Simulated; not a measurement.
# PtCdC6N6, PBE: a self-consistent calculation at fixed positions

Program: an electronic-structure code (development build), plane waves with its own PAW datasets. The cell is disordered. It was generated, and needn't be a real material.

## Input

Lengths are in Å, energies in eV and positions fractional. Keys for the starting density, mixing and convergence are left out.

```yaml
crystal:
  lattice:
    - [6.742691, 0.978484, -0.382044]
    - [-0.265136, 6.275647, 0.64312]
    - [1.693019, 0.66693, 7.76092]
  atoms:
    - { symbol: Pt, position: [0.2061, 0.04749, 0.562039] }
    - { symbol: Cd, position: [0.847803, 0.425166, 0.806281] }
    - { symbol: C, position: [0.750365, 0.839481, 0.056554] }
    - { symbol: C, position: [0.829032, 0.164971, 0.207456] }
    - { symbol: C, position: [0.828854, 0.830057, 0.480279] }
    - { symbol: C, position: [0.514819, 0.663313, 0.387331] }
    - { symbol: C, position: [0.137094, 0.392663, 0.224419] }
    - { symbol: C, position: [0.567339, 0.882203, 0.773461] }
    - { symbol: "N", position: [0.135325, 0.737138, 0.927067] }
    - { symbol: "N", position: [0.46, 0.584252, 0.061012] }
    - { symbol: "N", position: [0.180864, 0.803346, 0.249148] }
    - { symbol: "N", position: [0.201016, 0.124823, 0.983198] }
    - { symbol: "N", position: [0.388625, 0.473532, 0.723448] }
    - { symbol: "N", position: [0.628832, 0.251531, 0.509436] }
kpoints:
  mp_grid: { grid: [3, 3, 3], shift: [0.5, 0.0, 0.0] }
magnetization:
  spin_polarized: false
scf:
  occupations: { method: fermi_dirac }
  lower_state_search: "off"
hamiltonian:
  pseudopotentials: { kind: paw }
  xc: pbe
basis:
  ecutwfc: 420
```

## Result

- Free energy: -24511.4906 eV per cell, -1750.8208 eV per atom (its zero depends on the PAW datasets)
- Energy extrapolated to zero smearing: -24511.1806 eV per cell
- Valence electrons: 92
- k-points at the start of the run: 14
- Spin: not polarised

Electrons near each atom are the smooth valence density's integral over a sphere (radii in Å: Pt 1.40, Cd 1.40, C 1.06, N 1.02). The spheres may overlap, only waves up to 11 Å⁻¹ are summed, and the values aren't ionic charges.

| Atom | Electrons |
|---|---|
| Pt 1 | 16.30 |
| Cd 2 | 18.30 |
| C 3 | 2.80 |
| C 4 | 2.80 |
| C 5 | 2.82 |
| C 6 | 2.76 |
| C 7 | 2.76 |
| C 8 | 2.78 |
| N 9 | 4.01 |
| N 10 | 4.02 |
| N 11 | 4.00 |
| N 12 | 4.00 |
| N 13 | 4.01 |
| N 14 | 4.04 |

Long-wave Fourier components of the smooth valence density, as its integral over the cell times exp(-iG·r), in electrons:

| h k l | d, Å | Re | Im |
|---|---|---|---|
| 0 0 1 | 7.757 | -1.97 | 17.1 |
| 1 0 0 | 6.712 | 8.90 | -4.77 |
| 0 1 0 | 6.204 | -1.56 | -4.14 |
| 1 0 1 | 5.513 | -2.43 | 12.1 |
| 0 1 1 | 5.275 | -7.28 | -3.76 |
| 1 0 -1 | 4.729 | 10.8 | 3.69 |
| 1 1 0 | 4.719 | 6.50 | -24.9 |
| 1 1 1 | 4.520 | 15.6 | -3.40 |
| 0 1 -1 | 4.505 | -25.0 | 14.6 |
| 1 -1 0 | 4.408 | -1.42 | -12.4 |
| 0 0 2 | 3.879 | 0.49 | 0.37 |
| 1 -1 -1 | 3.854 | -21.0 | 17.6 |
| 1 -1 1 | 3.812 | 4.68 | 1.69 |
| 1 1 -1 | 3.674 | -16.8 | 8.33 |

This state isn't known to be the ground state.
